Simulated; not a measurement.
# Ir4Ga4, PBE: a self-consistent calculation at fixed positions

Program: an electronic-structure code (development build), plane waves with its own PAW datasets. The cell is a known structure type with other elements put in, then strained and with its atoms displaced. It was generated, and needn't be a real material.

## Input

Lengths are in Å, energies in eV and positions fractional. Keys for the starting density, mixing and convergence are left out.

```yaml
crystal:
  lattice:
    - [5.732662, 0.005554, -0.024182]
    - [0.00522, 5.378244, 0.007067]
    - [-0.0148, 0.004602, 3.563695]
  atoms:
    - { symbol: Ir, position: [0.180402, 0.038641, 0.260199] }
    - { symbol: Ir, position: [0.801937, 0.004294, 0.761962] }
    - { symbol: Ir, position: [0.671033, 0.491996, 0.764891] }
    - { symbol: Ir, position: [0.315289, 0.507692, 0.262273] }
    - { symbol: Ga, position: [0.624847, 0.218626, 0.234509] }
    - { symbol: Ga, position: [0.400416, 0.81092, 0.760468] }
    - { symbol: Ga, position: [0.078235, 0.327638, 0.708714] }
    - { symbol: Ga, position: [0.900853, 0.693948, 0.234765] }
kpoints:
  mp_grid: { grid: [3, 4, 5], shift: [0.5, 0.0, 0.0] }
magnetization:
  spin_polarized: false
scf:
  occupations: { method: cold, width: 0.0115 }
  lower_state_search: "off"
hamiltonian:
  pseudopotentials: { kind: paw }
  xc: pbe
basis:
  ecutwfc: 420
```

## Result

- Free energy: -62871.8444 eV per cell, -7858.9806 eV per atom (its zero depends on the PAW datasets)
- Energy extrapolated to zero smearing: -62871.8444 eV per cell
- Valence electrons: 120
- k-points at the start of the run: 31
- Spin: not polarised

Electrons near each atom are the smooth valence density's integral over a sphere (radii in Å: Ir 1.40, Ga 1.40). The spheres may overlap, only waves up to 11 Å⁻¹ are summed, and the values aren't ionic charges.

| Atom | Electrons |
|---|---|
| Ir 1 | 16.35 |
| Ir 2 | 16.47 |
| Ir 3 | 16.62 |
| Ir 4 | 16.51 |
| Ga 5 | 13.28 |
| Ga 6 | 12.84 |
| Ga 7 | 13.05 |
| Ga 8 | 12.74 |

Long-wave Fourier components of the smooth valence density, as its integral over the cell times exp(-iG·r), in electrons:

| h k l | d, Å | Re | Im |
|---|---|---|---|
| 1 0 0 | 5.732 | 0.11 | 2.73 |
| 0 1 0 | 5.378 | -3.15 | -3.83 |
| 1 1 0 | 3.926 | 9.59 | -1.38 |
| 1 -1 0 | 3.918 | 6.51 | 2.74 |
| 0 0 1 | 3.564 | 0.34 | -0.26 |
| 1 0 -1 | 3.038 | 12.9 | 7.19 |
| 1 0 1 | 3.015 | -18.0 | 2.44 |
| 0 1 1 | 2.974 | -1.01 | 3.51 |
| 0 1 -1 | 2.967 | 3.29 | 1.70 |
| 2 0 0 | 2.866 | -14.9 | -2.01 |
| 0 2 0 | 2.689 | 9.07 | -0.43 |
| 1 -1 -1 | 2.647 | 23.5 | 1.17 |
| 1 1 -1 | 2.644 | -21.0 | 2.13 |
| 1 1 1 | 2.634 | 24.9 | 1.21 |

This state isn't known to be the ground state.
